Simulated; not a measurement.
# BaAg2Hf2, r2SCAN: a self-consistent calculation at fixed positions

Program: an electronic-structure code (development build), plane waves with its own PAW datasets. The cell is a known structure type with other elements put in, at an estimated volume, with no exact symmetry. It was generated, and needn't be a real material.

## Input

Lengths are in Å, energies in eV and positions fractional. Keys for the starting density, mixing and convergence are left out.

```yaml
crystal:
  lattice:
    - [-0.01446972, 4.63494424, -0.03231449]
    - [4.63761073, -0.01446972, -0.02844326]
    - [2.34512893, 2.34836206, -5.34657548]
  atoms:
    - { symbol: Ba, position: [0.010312, 0.022985, 0.989976] }
    - { symbol: Ag, position: [0.727609, 0.249728, 0.519156] }
    - { symbol: Ag, position: [0.268697, 0.755947, 0.475286] }
    - { symbol: Hf, position: [0.338961, 0.378204, 0.251932] }
    - { symbol: Hf, position: [0.627687, 0.621263, 0.739754] }
kpoints:
  mp_grid: { grid: [4, 4, 4], shift: [0.5, 0.0, 0.5] }
magnetization:
  spin_polarized: false
scf:
  occupations: { method: fermi_dirac }
  lower_state_search: "off"
hamiltonian:
  pseudopotentials: { kind: paw }
  xc: r2scan
basis:
  ecutwfc: 500
```

## Result

- Free energy: -52634.7496 eV per cell, -10526.9499 eV per atom (its zero depends on the PAW datasets)
- Energy extrapolated to zero smearing: -52634.6594 eV per cell
- Valence electrons: 100
- k-points at the start of the run: 32
- Spin: not polarised

Electrons near each atom are the smooth valence density's integral over a sphere (radii in Å: Ba 1.40, Ag 1.40, Hf 1.40). The spheres may overlap, only waves up to 11 Å⁻¹ are summed, and the values aren't ionic charges.

| Atom | Electrons |
|---|---|
| Ba 1 | 7.48 |
| Ag 2 | 18.45 |
| Ag 3 | 18.43 |
| Hf 4 | 24.15 |
| Hf 5 | 24.16 |

Long-wave Fourier components of the smooth valence density, as its integral over the cell times exp(-iG·r), in electrons:

| h k l | d, Å | Re | Im |
|---|---|---|---|
| 0 0 1 | 5.316 | -27.5 | -0.18 |
| 1 0 1 | 4.271 | -26.3 | -4.18 |
| 0 1 1 | 4.270 | -18.5 | -1.23 |
| 0 1 0 | 4.231 | -24.0 | -0.85 |
| 1 0 0 | 4.226 | -23.9 | -3.08 |
| 1 -1 0 | 3.289 | 13.5 | 3.29 |
| 1 1 1 | 3.268 | 13.5 | 4.01 |
| 1 0 2 | 2.834 | 28.8 | 3.85 |
| 0 1 2 | 2.833 | 22.5 | 1.22 |
| 1 1 2 | 2.807 | 27.4 | 0.58 |
| 0 1 -1 | 2.799 | 22.8 | -1.06 |
| 1 -1 1 | 2.798 | 30.2 | 1.98 |
| 1 0 -1 | 2.796 | 35.8 | 1.67 |
| 1 -1 -1 | 2.795 | 20.1 | -0.13 |

This state isn't known to be the ground state.
